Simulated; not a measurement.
# NdRh3B, r2SCAN: a self-consistent calculation at fixed positions

Program: an electronic-structure code (development build), plane waves with its own PAW datasets. The cell is a known structure type with other elements put in, then strained and with its atoms displaced. It was generated, and needn't be a real material.

## Input

Lengths are in Å, energies in eV and positions fractional. Keys for the starting density, mixing and convergence are left out.

```yaml
crystal:
  lattice:
    - [4.118422, -0.013231, -0.012037]
    - [-0.013231, 4.358601, 0.154805]
    - [-0.012037, 0.154805, 4.129569]
  atoms:
    - { symbol: Nd, position: [0.971085, 0.020006, 0.989703] }
    - { symbol: Rh, position: [0.989926, 0.463675, 0.499099] }
    - { symbol: Rh, position: [0.495138, 0.978138, 0.494252] }
    - { symbol: Rh, position: [0.484496, 0.514934, 0.975373] }
    - { symbol: B, position: [0.509675, 0.502797, 0.488127] }
kpoints:
  mp_grid: { grid: [5, 4, 5], shift: [0.0, 0.5, 0.0] }
magnetization:
  spin_polarized: false
scf:
  occupations: { method: gaussian, width: 0.0249 }
  lower_state_search: standard
hamiltonian:
  pseudopotentials: { kind: paw }
  xc: r2scan
basis:
  ecutwfc: 500
```

## Result

- Free energy: -26748.0228 eV per cell, -5349.6046 eV per atom (its zero depends on the PAW datasets)
- Energy extrapolated to zero smearing: -26748.0186 eV per cell
- Valence electrons: 68
- k-points at the start of the run: 50
- Spin: not polarised

Electrons near each atom are the smooth valence density's integral over a sphere (radii in Å: Nd 1.40, Rh 1.40, B 1.15). The spheres may overlap, only waves up to 11 Å⁻¹ are summed, and the values aren't ionic charges.

| Atom | Electrons |
|---|---|
| Nd 1 | 11.68 |
| Rh 2 | 16.60 |
| Rh 3 | 16.49 |
| Rh 4 | 16.57 |
| B 5 | 3.43 |

Long-wave Fourier components of the smooth valence density, as its integral over the cell times exp(-iG·r), in electrons:

| h k l | d, Å | Re | Im |
|---|---|---|---|
| 0 1 0 | 4.350 | -5.96 | -1.09 |
| 0 0 1 | 4.121 | -6.29 | 1.94 |
| 1 0 0 | 4.118 | -6.23 | 0.92 |
| 0 1 1 | 3.107 | -2.98 | -0.38 |
| 1 -1 0 | 2.999 | -3.21 | 6.89 |
| 1 1 0 | 2.982 | -2.34 | -4.62 |
| 1 0 -1 | 2.921 | -2.98 | 0.48 |
| 1 0 1 | 2.905 | -2.82 | -1.11 |
| 0 1 -1 | 2.889 | -3.00 | 2.50 |
| 1 -1 -1 | 2.490 | 30.4 | -1.19 |
| 1 1 1 | 2.470 | 29.7 | 6.41 |
| 1 -1 1 | 2.365 | 27.9 | 2.51 |
| 1 1 -1 | 2.365 | 28.3 | 2.32 |
| 0 2 0 | 2.175 | 25.7 | 3.01 |

This state isn't known to be the ground state.
